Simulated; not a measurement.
# Rh3Sc, PBE with spin-orbit coupling: a self-consistent calculation at fixed positions

Program: an electronic-structure code (development build), plane waves with its own PAW datasets. The cell is a known structure type with other elements put in, at an estimated volume. It was generated, and needn't be a real material.

## Input

Lengths are in Å, energies in eV and positions fractional. Keys for the starting density, mixing and convergence are left out.

```yaml
crystal:
  lattice:
    - [3.97249, 0.0, 0.0]
    - [0.0, 3.97249, 0.0]
    - [0.0, 0.0, 3.97249]
  atoms:
    - { symbol: Rh, position: [0.0, 0.5, 0.5] }
    - { symbol: Rh, position: [0.5, 0.0, 0.5] }
    - { symbol: Rh, position: [0.5, 0.5, 0.0] }
    - { symbol: Sc, position: [0.0, 0.0, 0.0] }
kpoints:
  mp_grid: { grid: [5, 5, 5], shift: [0.0, 0.0, 0.0] }
magnetization:
  noncollinear: true
  spin_orbit: true
scf:
  occupations: { method: fermi_dirac, width: 0.0888 }
hamiltonian:
  pseudopotentials: { kind: paw_fr }
  xc: pbe
basis:
  ecutwfc: 420
```

## Result

- Free energy: -21352.3513 eV per cell, -5338.0878 eV per atom (its zero depends on the PAW datasets)
- Energy extrapolated to zero smearing: -21352.2993 eV per cell
- Valence electrons: 62
- k-points at the start of the run: 10
- Spin: spinor wavefunctions, with every site's spin moment under 0.01 μB

Electrons near each atom are the smooth valence density's integral over a sphere (radii in Å: Rh 1.40, Sc 1.40). The spheres may overlap, only waves up to 11 Å⁻¹ are summed, and the values aren't ionic charges.

| Atom | Electrons |
|---|---|
| Rh 1 | 16.25 |
| Rh 2 | 16.25 |
| Rh 3 | 16.25 |
| Sc 4 | 9.78 |

Long-wave Fourier components of the smooth valence density, as its integral over the cell times exp(-iG·r), in electrons:

| h k l | d, Å | Re | Im |
|---|---|---|---|
| 0 0 1 | 3.973 | -5.15 | 0.00 |
| 0 1 0 | 3.973 | -5.15 | 0.00 |
| 1 0 0 | 3.973 | -5.15 | 0.00 |
| 0 1 1 | 2.809 | -4.13 | 0.00 |
| 0 1 -1 | 2.809 | -4.13 | 0.00 |
| 1 0 1 | 2.809 | -4.13 | 0.00 |
| 1 0 -1 | 2.809 | -4.13 | 0.00 |
| 1 1 0 | 2.809 | -4.13 | 0.00 |
| 1 -1 0 | 2.809 | -4.13 | 0.00 |
| 1 1 1 | 2.293 | 29.0 | 0.00 |
| 1 1 -1 | 2.293 | 29.0 | 0.00 |
| 1 -1 1 | 2.293 | 29.0 | 0.00 |
| 1 -1 -1 | 2.293 | 29.0 | 0.00 |
| 0 0 2 | 1.986 | 23.8 | 0.00 |

This state isn't known to be the ground state.
